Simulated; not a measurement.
# ScH2, r2SCAN: a self-consistent calculation at fixed positions

Program: an electronic-structure code (development build), plane waves with its own PAW datasets. The cell matches entry 9009038 of the Crystallography Open Database, at 1.005 times its volume per atom.

## Input

Lengths are in Å, energies in eV and positions fractional. Keys for the starting density, mixing and convergence are left out.

```yaml
crystal:
  lattice:
    - [0.0, 2.395355, 2.395355]
    - [2.395355, 0.0, 2.395355]
    - [2.395355, 2.395355, 0.0]
  atoms:
    - { symbol: Sc, position: [0.0, 0.0, 0.0] }
    - { symbol: H, position: [0.25, 0.25, 0.25] }
    - { symbol: H, position: [0.75, 0.75, 0.75] }
kpoints:
  mp_grid: { grid: [6, 6, 6], shift: [0.0, 0.0, 0.0] }
magnetization:
  spin_polarized: false
scf:
  occupations: { method: gaussian, width: 0.0445 }
  lower_state_search: "off"
hamiltonian:
  pseudopotentials: { kind: paw }
  xc: r2scan
basis:
  ecutwfc: 500
```

## Result

- Free energy: -2174.7441 eV per cell, -724.9147 eV per atom (its zero depends on the PAW datasets)
- Energy extrapolated to zero smearing: -2174.7434 eV per cell
- Valence electrons: 13
- k-points at the start of the run: 16
- Spin: not polarised

Electrons near each atom are the smooth valence density's integral over a sphere (radii in Å: Sc 1.40, H 0.66). The spheres may overlap, only waves up to 11 Å⁻¹ are summed, and the values aren't ionic charges.

| Atom | Electrons |
|---|---|
| Sc 1 | 9.60 |
| H 2 | 0.72 |
| H 3 | 0.72 |

Long-wave Fourier components of the smooth valence density, as its integral over the cell times exp(-iG·r), in electrons:

| h k l | d, Å | Re | Im |
|---|---|---|---|
| 0 0 1 | 2.766 | 5.82 | 0.00 |
| 0 1 0 | 2.766 | 5.82 | 0.00 |
| 1 0 0 | 2.766 | 5.82 | 0.00 |
| 1 1 1 | 2.766 | 5.82 | 0.00 |
| 0 1 1 | 2.395 | 3.86 | 0.00 |
| 1 0 1 | 2.395 | 3.86 | 0.00 |
| 1 1 0 | 2.395 | 3.86 | 0.00 |
| 0 1 -1 | 1.694 | 3.87 | 0.00 |
| 1 0 -1 | 1.694 | 3.87 | 0.00 |
| 1 1 2 | 1.694 | 3.87 | 0.00 |
| 1 2 1 | 1.694 | 3.87 | 0.00 |
| 1 -1 0 | 1.694 | 3.87 | 0.00 |
| 2 1 1 | 1.694 | 3.87 | 0.00 |
| 0 1 2 | 1.444 | 2.17 | 0.00 |

This state isn't known to be the ground state.
